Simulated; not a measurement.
# Se8Cr5K, PBEsol: a self-consistent calculation at fixed positions

Program: an electronic-structure code (development build), plane waves with its own PAW datasets. The cell is a known structure type with other elements put in, then strained and with its atoms displaced. It was generated, and needn't be a real material.

## Input

Lengths are in Å, energies in eV and positions fractional. Keys for the starting density, mixing and convergence are left out.

```yaml
crystal:
  lattice:
    - [0.031346, 3.595483, 0.006131]
    - [9.190164, -1.716817, 0.004647]
    - [2.294862, 0.005464, -8.610862]
  atoms:
    - { symbol: Se, position: [0.075109, 0.171743, 0.178189] }
    - { symbol: Se, position: [0.917519, 0.823551, 0.833016] }
    - { symbol: Se, position: [0.238375, 0.478267, 0.847336] }
    - { symbol: Se, position: [0.754493, 0.521125, 0.157401] }
    - { symbol: Cr, position: [0.018397, 0.000127, 0.998574] }
    - { symbol: Cr, position: [0.334185, 0.681733, 0.979685] }
    - { symbol: Cr, position: [0.657492, 0.31433, 0.017687] }
    - { symbol: Cr, position: [0.295444, 0.587172, 0.335781] }
    - { symbol: Cr, position: [0.714568, 0.415997, 0.663318] }
    - { symbol: Se, position: [0.585844, 0.155614, 0.840852] }
    - { symbol: Se, position: [0.436966, 0.85633, 0.157013] }
    - { symbol: Se, position: [0.155608, 0.331006, 0.510206] }
    - { symbol: Se, position: [0.836996, 0.666246, 0.486959] }
    - { symbol: K, position: [0.502987, 0.999036, 0.503131] }
kpoints:
  mp_grid: { grid: [5, 2, 2], shift: [0.5, 0.5, 0.0] }
magnetization:
  spin_polarized: false
scf:
  occupations: { method: fermi_dirac }
  lower_state_search: "off"
hamiltonian:
  pseudopotentials: { kind: paw }
  xc: pbesol
basis:
  ecutwfc: 420
```

## Result

- Free energy: -61660.0773 eV per cell, -4404.2912 eV per atom (its zero depends on the PAW datasets)
- Energy extrapolated to zero smearing: -61659.6851 eV per cell
- Valence electrons: 207
- k-points at the start of the run: 10
- Spin: not polarised

Electrons near each atom are the smooth valence density's integral over a sphere (radii in Å: Se 1.40, Cr 1.40, K 1.40). The spheres may overlap, only waves up to 11 Å⁻¹ are summed, and the values aren't ionic charges.

| Atom | Electrons |
|---|---|
| Se 1 | 15.08 |
| Se 2 | 15.15 |
| Se 3 | 15.15 |
| Se 4 | 15.13 |
| Cr 5 | 13.52 |
| Cr 6 | 13.53 |
| Cr 7 | 13.50 |
| Cr 8 | 13.42 |
| Cr 9 | 13.42 |
| Se 10 | 15.18 |
| Se 11 | 15.13 |
| Se 12 | 15.05 |
| Se 13 | 15.10 |
| K 14 | 7.80 |

Long-wave Fourier components of the smooth valence density, as its integral over the cell times exp(-iG·r), in electrons:

| h k l | d, Å | Re | Im |
|---|---|---|---|
| 0 1 0 | 8.896 | -25.3 | -0.52 |
| 0 0 1 | 8.613 | 35.1 | -0.46 |
| 0 1 1 | 7.177 | 30.6 | -0.33 |
| 0 1 -1 | 5.520 | 9.54 | 1.20 |
| 0 2 0 | 4.448 | 1.97 | -0.52 |
| 0 2 1 | 4.445 | -20.4 | -0.70 |
| 0 1 2 | 4.337 | -13.4 | -0.06 |
| 0 0 2 | 4.306 | 20.0 | 1.89 |
| 0 2 -1 | 3.594 | 19.3 | 2.29 |
| 0 2 2 | 3.588 | 9.60 | -1.64 |
| 0 1 -2 | 3.536 | 15.0 | 2.22 |
| 1 0 0 | 3.536 | 2.41 | 1.14 |
| 1 -1 0 | 3.512 | -1.21 | 0.00 |
| 1 0 1 | 3.327 | -18.4 | -0.07 |

This state isn't known to be the ground state.
